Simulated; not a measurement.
# Cr2O2Br2, PBE +U: a self-consistent calculation at fixed positions

Program: an electronic-structure code (development build), plane waves with its own PAW datasets. The cell is strained, with displaced atoms. It was generated, and needn't be a real material.

## Input

Lengths are in Å, energies in eV and positions fractional. Keys for the starting density, mixing and convergence are left out.

```yaml
crystal:
  lattice:
    - [3.881774, -0.000916, -0.029508]
    - [-0.000766, 3.216286, -0.021566]
    - [-0.06386, -0.055783, 8.557333]
  atoms:
    - { symbol: Cr, position: [0.25885, 0.259218, 0.099862] }
    - { symbol: Cr, position: [0.753478, 0.755744, 0.89921] }
    - { symbol: O, position: [0.256812, 0.751706, 0.962761] }
    - { symbol: O, position: [0.769938, 0.267783, 0.030929] }
    - { symbol: Br, position: [0.239321, 0.757258, 0.324064] }
    - { symbol: Br, position: [0.763031, 0.259026, 0.682391] }
kpoints:
  mp_grid: { grid: [5, 6, 2], shift: [0.0, 0.0, 0.0] }
magnetization:
  spin_polarized: true
scf:
  occupations: { method: fermi_dirac }
hamiltonian:
  pseudopotentials: { kind: paw }
  xc: pbe
  hubbard:
    projectors: all-electron-ortho-atomic
    sites: [{ species: Cr, l: d, u_eff: 2.27 }]
basis:
  ecutwfc: 420
```

## Result

- Free energy: -13457.2825 eV per cell, -2242.8804 eV per atom (its zero depends on the PAW datasets)
- Energy extrapolated to zero smearing: -13457.2822 eV per cell
- Valence electrons: 54
- k-points at the start of the run: 32
- Spin: collinear
- Total spin moment of the cell: about 6.0 μB

Electrons near each atom are the smooth valence density's integral over a sphere (radii in Å: Cr 1.40, O 0.95, Br 1.40). The spheres may overlap, only waves up to 11 Å⁻¹ are summed, and the values aren't ionic charges. The spin moments are the program's own, from other spheres that don't overlap.

| Atom | Electrons | Spin moment, μB |
|---|---|---|
| Cr 1 | 13.70 | 2.48 |
| Cr 2 | 13.84 | 2.42 |
| O 3 | 5.76 | -0.04 |
| O 4 | 5.78 | -0.03 |
| Br 5 | 6.14 | -0.03 |
| Br 6 | 6.17 | -0.03 |

Long-wave Fourier components of the smooth valence density, as its integral over the cell times exp(-iG·r), in electrons:

| h k l | d, Å | Re | Im |
|---|---|---|---|
| 0 0 1 | 8.556 | 27.1 | 0.40 |
| 0 0 2 | 4.278 | 10.4 | 0.67 |
| 1 0 0 | 3.881 | 0.67 | -0.02 |
| 1 0 -1 | 3.555 | 16.5 | -0.23 |
| 1 0 1 | 3.515 | -16.5 | 0.47 |
| 0 1 0 | 3.216 | -0.73 | 0.04 |
| 0 1 -1 | 3.024 | 6.99 | -0.49 |
| 0 1 1 | 2.997 | -8.21 | 0.22 |
| 1 0 -2 | 2.896 | 9.62 | -0.49 |
| 1 0 2 | 2.853 | -9.67 | 0.21 |
| 0 0 3 | 2.852 | 6.33 | 0.05 |
| 0 1 -2 | 2.587 | 22.0 | -1.18 |
| 0 1 2 | 2.554 | -22.6 | 1.01 |
| 1 -1 0 | 2.477 | 4.83 | 0.16 |

This state isn't known to be the ground state.
